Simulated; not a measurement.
# InCo2Ge, r2SCAN with spin-orbit coupling: a self-consistent calculation at fixed positions

Program: an electronic-structure code (development build), plane waves with its own PAW datasets. The cell is a known structure type with other elements put in, then strained and with its atoms displaced. It was generated, and needn't be a real material.

## Input

Lengths are in Å, energies in eV and positions fractional. Keys for the starting density, mixing and convergence are left out.

```yaml
crystal:
  lattice:
    - [-0.083799, 3.03707, 3.081979]
    - [3.031959, -0.050738, 3.048918]
    - [3.053487, 3.025536, -0.072266]
  atoms:
    - { symbol: In, position: [0.992245, 0.047679, 0.969945] }
    - { symbol: Co, position: [0.229399, 0.268544, 0.298672] }
    - { symbol: Co, position: [0.736616, 0.760442, 0.719176] }
    - { symbol: Ge, position: [0.531098, 0.470811, 0.477586] }
kpoints:
  mp_grid: { grid: [5, 5, 5], shift: [0.5, 0.0, 0.0] }
magnetization:
  noncollinear: true
  spin_orbit: true
scf:
  occupations: { method: fermi_dirac }
hamiltonian:
  pseudopotentials: { kind: paw_fr }
  xc: r2scan
basis:
  ecutwfc: 500
```

## Result

- Free energy: -20161.1150 eV per cell, -5040.2788 eV per atom (its zero depends on the PAW datasets)
- Energy extrapolated to zero smearing: -20161.0435 eV per cell
- Valence electrons: 61
- k-points at the start of the run: 63
- Spin: spinor wavefunctions, with every site's spin moment under 0.01 μB

Electrons near each atom are the smooth valence density's integral over a sphere (radii in Å: In 1.40, Co 1.39, Ge 1.40). The spheres may overlap, only waves up to 11 Å⁻¹ are summed, and the values aren't ionic charges.

| Atom | Electrons |
|---|---|
| In 1 | 11.73 |
| Co 2 | 16.76 |
| Co 3 | 16.70 |
| Ge 4 | 13.05 |

Long-wave Fourier components of the smooth valence density, as its integral over the cell times exp(-iG·r), in electrons:

| h k l | d, Å | Re | Im |
|---|---|---|---|
| 1 0 0 | 3.606 | -1.07 | 2.54 |
| 0 0 1 | 3.588 | -8.78 | 0.54 |
| 0 1 0 | 3.556 | -2.81 | -4.41 |
| 1 1 1 | 3.478 | 4.97 | -2.14 |
| 1 1 0 | 3.100 | -8.37 | -2.48 |
| 0 1 1 | 3.083 | -7.44 | 5.94 |
| 1 0 1 | 3.056 | -7.65 | 0.02 |
| 1 0 -1 | 2.224 | 32.7 | -0.09 |
| 1 -1 0 | 2.193 | 32.6 | 3.02 |
| 0 1 -1 | 2.191 | 32.6 | -2.88 |
| 2 1 1 | 2.162 | 32.8 | 0.74 |
| 1 2 1 | 2.149 | 31.6 | -2.07 |
| 1 1 2 | 2.148 | 30.3 | 0.98 |
| 1 1 -1 | 1.887 | 1.49 | -0.47 |

A later search on this cell and these settings reached a lower state, so the state above isn't the ground state.
